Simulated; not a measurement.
# Mn2Sn2O6, r2SCAN: a self-consistent calculation at fixed positions

Program: an electronic-structure code (development build), plane waves with its own PAW datasets. The cell is a slab in vacuum. It was generated, and needn't be a real material.

## Input

Lengths are in Å, energies in eV and positions fractional. Keys for the starting density, mixing and convergence are left out.

```yaml
crystal:
  lattice:
    - [5.38819, 0.0, 0.0]
    - [-2.594877, -4.611759, 0.0]
    - [0.0, 0.0, 16.495861]
  atoms:
    - { symbol: Mn, position: [0.344798, 0.657912, 0.039749] }
    - { symbol: Mn, position: [0.273326, 0.694144, 0.272749] }
    - { symbol: Sn, position: [0.93844, 0.971813, 0.1578] }
    - { symbol: Sn, position: [0.644178, 0.340009, 0.171914] }
    - { symbol: O, position: [0.316011, 0.340766, 0.228839] }
    - { symbol: O, position: [0.910175, 0.624484, 0.20284] }
    - { symbol: O, position: [0.647731, 0.014188, 0.207816] }
    - { symbol: O, position: [0.36967, 0.017193, 0.068361] }
    - { symbol: O, position: [0.639662, 0.646977, 0.080211] }
    - { symbol: O, position: [0.927112, 0.306655, 0.080827] }
kpoints:
  mp_grid: { grid: [4, 4, 1], shift: [0.5, 0.5, 0.0] }
magnetization:
  spin_polarized: false
scf:
  occupations: { method: cold, width: 0.2531 }
  lower_state_search: "off"
hamiltonian:
  pseudopotentials: { kind: paw }
  xc: r2scan
basis:
  ecutwfc: 500
```

## Result

- Free energy: -23281.3839 eV per cell, -2328.1384 eV per atom (its zero depends on the PAW datasets)
- Energy extrapolated to zero smearing: -23281.3965 eV per cell
- Valence electrons: 94
- k-points at the start of the run: 8
- Spin: not polarised

Electrons near each atom are the smooth valence density's integral over a sphere (radii in Å: Mn 1.40, Sn 1.40, O 0.95). The spheres may overlap, only waves up to 11 Å⁻¹ are summed, and the values aren't ionic charges.

| Atom | Electrons |
|---|---|
| Mn 1 | 14.75 |
| Mn 2 | 14.03 |
| Sn 3 | 12.73 |
| Sn 4 | 14.13 |
| O 5 | 5.66 |
| O 6 | 6.22 |
| O 7 | 5.94 |
| O 8 | 5.54 |
| O 9 | 5.76 |
| O 10 | 5.59 |

Long-wave Fourier components of the smooth valence density, as its integral over the cell times exp(-iG·r), in electrons:

| h k l | d, Å | Re | Im |
|---|---|---|---|
| 0 0 1 | 16.496 | 46.1 | -67.3 |
| 0 0 2 | 8.248 | -18.7 | -47.0 |
| 0 0 3 | 5.499 | -15.9 | -1.73 |
| 1 0 0 | 4.696 | -8.74 | -5.57 |
| 0 1 0 | 4.612 | -7.46 | 12.4 |
| 1 -1 0 | 4.609 | -10.3 | 8.96 |
| 1 0 1 | 4.516 | -6.84 | 4.28 |
| 1 0 -1 | 4.516 | -5.34 | -1.49 |
| 0 1 1 | 4.441 | 3.30 | 8.19 |
| 0 1 -1 | 4.441 | -8.44 | 0.44 |
| 1 -1 1 | 4.439 | 0.31 | 12.3 |
| 1 -1 -1 | 4.439 | -3.17 | -0.67 |
| 0 0 4 | 4.124 | 9.72 | -2.46 |
| 1 0 2 | 4.081 | 8.37 | -2.83 |

This state isn't known to be the ground state.
